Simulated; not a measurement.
# PbNaO3, ωPBEh: a self-consistent calculation at fixed positions

Program: an electronic-structure code (development build), plane waves with its own PAW datasets. The cell is a known structure type with other elements put in, then strained and with its atoms displaced. It was generated, and needn't be a real material.

## Input

Lengths are in Å, energies in eV and positions fractional. Keys for the starting density, mixing and convergence are left out.

```yaml
crystal:
  lattice:
    - [4.166719, 0.001375, -0.002743]
    - [0.001375, 4.16086, 0.003031]
    - [-0.002743, 0.003031, 4.168537]
  atoms:
    - { symbol: Pb, position: [0.476598, 0.487292, 0.446945] }
    - { symbol: Na, position: [0.984297, 0.045029, 0.992616] }
    - { symbol: O, position: [0.513333, 0.515584, 0.980476] }
    - { symbol: O, position: [0.970458, 0.473717, 0.498246] }
    - { symbol: O, position: [0.540585, 0.973113, 0.493024] }
kpoints:
  mp_grid: { grid: [3, 3, 3], shift: [0, 0, 0] }
magnetization:
  spin_polarized: false
scf:
  occupations: { method: fermi_dirac, width: 0.0129 }
hamiltonian:
  pseudopotentials: { kind: paw }
  xc: wpbeh
basis:
  ecutwfc: 420
```

## Result

The hybrid ran on the mesh above. Its free energy and density were then corrected to a 4×4×4 mesh, by adding the change that a PBE run showed between the two meshes.

- Free energy: -15081.7173 eV per cell, -3016.3435 eV per atom (its zero depends on the PAW datasets)
- Valence electrons: 41
- k-points at the start of the run: 14
- Spin: not polarised

Electrons near each atom are the smooth valence density's integral over a sphere (radii in Å: Pb 1.40, Na 1.40, O 0.95). The spheres may overlap, only waves up to 11 Å⁻¹ are summed, and the values aren't ionic charges.

| Atom | Electrons |
|---|---|
| Pb 1 | 12.40 |
| Na 2 | 8.14 |
| O 3 | 5.65 |
| O 4 | 5.62 |
| O 5 | 5.61 |

Long-wave Fourier components of the smooth valence density, as its integral over the cell times exp(-iG·r), in electrons:

| h k l | d, Å | Re | Im |
|---|---|---|---|
| 0 0 1 | 4.168 | -6.88 | -2.40 |
| 1 0 0 | 4.167 | -7.20 | 2.10 |
| 0 1 0 | 4.161 | -7.61 | -2.31 |
| 1 0 -1 | 2.949 | 9.14 | -2.15 |
| 0 1 1 | 2.947 | 8.57 | 1.12 |
| 1 1 0 | 2.945 | 9.23 | -1.50 |
| 1 0 1 | 2.945 | 8.45 | 2.38 |
| 1 -1 0 | 2.943 | 9.26 | 4.80 |
| 0 1 -1 | 2.943 | 8.83 | -2.86 |
| 1 -1 -1 | 2.407 | 10.8 | 1.47 |
| 1 1 1 | 2.405 | 12.0 | -2.98 |
| 1 1 -1 | 2.405 | 11.0 | -1.12 |
| 1 -1 1 | 2.402 | 11.0 | -0.53 |
| 0 0 2 | 2.084 | 18.6 | 4.59 |

This state isn't known to be the ground state.
